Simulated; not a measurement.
# F6KTl2Mo, LDA with spin-orbit coupling: a self-consistent calculation at fixed positions

Program: an electronic-structure code (development build), plane waves with its own PAW datasets. The cell is strained, with displaced atoms. It was generated, and needn't be a real material.

## Input

Lengths are in Å, energies in eV and positions fractional. Keys for the starting density, mixing and convergence are left out.

```yaml
crystal:
  lattice:
    - [-0.054096, 4.540756, 4.647276]
    - [4.518826, 0.013154, 4.580027]
    - [4.616911, 4.571593, -0.084932]
  atoms:
    - { symbol: F, position: [0.783102, 0.219219, 0.224999] }
    - { symbol: F, position: [0.22931, 0.800633, 0.213146] }
    - { symbol: F, position: [0.249222, 0.754218, 0.771765] }
    - { symbol: F, position: [0.753525, 0.264007, 0.809197] }
    - { symbol: F, position: [0.255192, 0.231432, 0.783328] }
    - { symbol: F, position: [0.759205, 0.773153, 0.251748] }
    - { symbol: K, position: [0.564791, 0.480539, 0.447851] }
    - { symbol: Tl, position: [0.263721, 0.194044, 0.258733] }
    - { symbol: Tl, position: [0.740034, 0.759911, 0.727467] }
    - { symbol: Mo, position: [0.027222, 0.991084, 0.989234] }
kpoints:
  mp_grid: { grid: [4, 4, 4], shift: [0.5, 0.0, 0.0] }
magnetization:
  noncollinear: true
  spin_orbit: true
scf:
  occupations: { method: fermi_dirac }
hamiltonian:
  pseudopotentials: { kind: paw_fr }
  xc: lda
basis:
  ecutwfc: 420
```

## Result

- Free energy: -33466.0240 eV per cell, -3346.6024 eV per atom (its zero depends on the PAW datasets)
- Energy extrapolated to zero smearing: -33465.8336 eV per cell
- Valence electrons: 91
- k-points at the start of the run: 32
- Spin: spinor wavefunctions, with every site's spin moment under 0.01 μB

Electrons near each atom are the smooth valence density's integral over a sphere (radii in Å: F 0.96, K 1.40, Tl 1.40, Mo 1.40). The spheres may overlap, only waves up to 11 Å⁻¹ are summed, and the values aren't ionic charges.

| Atom | Electrons |
|---|---|
| F 1 | 6.66 |
| F 2 | 6.69 |
| F 3 | 6.63 |
| F 4 | 6.64 |
| F 5 | 6.62 |
| F 6 | 6.63 |
| K 7 | 7.98 |
| Tl 8 | 11.06 |
| Tl 9 | 11.05 |
| Mo 10 | 12.55 |

Long-wave Fourier components of the smooth valence density, as its integral over the cell times exp(-iG·r), in electrons:

| h k l | d, Å | Re | Im |
|---|---|---|---|
| 0 0 1 | 5.393 | 9.37 | -2.01 |
| 1 0 0 | 5.344 | 5.34 | 0.92 |
| 1 1 1 | 5.263 | 9.02 | -1.75 |
| 0 1 0 | 5.243 | 12.6 | 0.08 |
| 1 1 0 | 4.654 | 10.7 | -6.97 |
| 0 1 1 | 4.593 | 10.2 | -5.47 |
| 1 0 1 | 4.549 | 11.8 | -5.11 |
| 1 0 -1 | 3.324 | 15.9 | -4.59 |
| 0 1 -1 | 3.259 | 17.7 | 1.39 |
| 1 1 2 | 3.248 | 18.5 | 4.91 |
| 2 1 1 | 3.248 | 17.3 | 1.68 |
| 1 -1 0 | 3.217 | 16.2 | -7.88 |
| 1 2 1 | 3.217 | 15.3 | 2.05 |
| 1 1 -1 | 2.828 | 8.55 | 1.28 |

A later search on this cell and these settings reached a lower state, so the state above isn't the ground state.
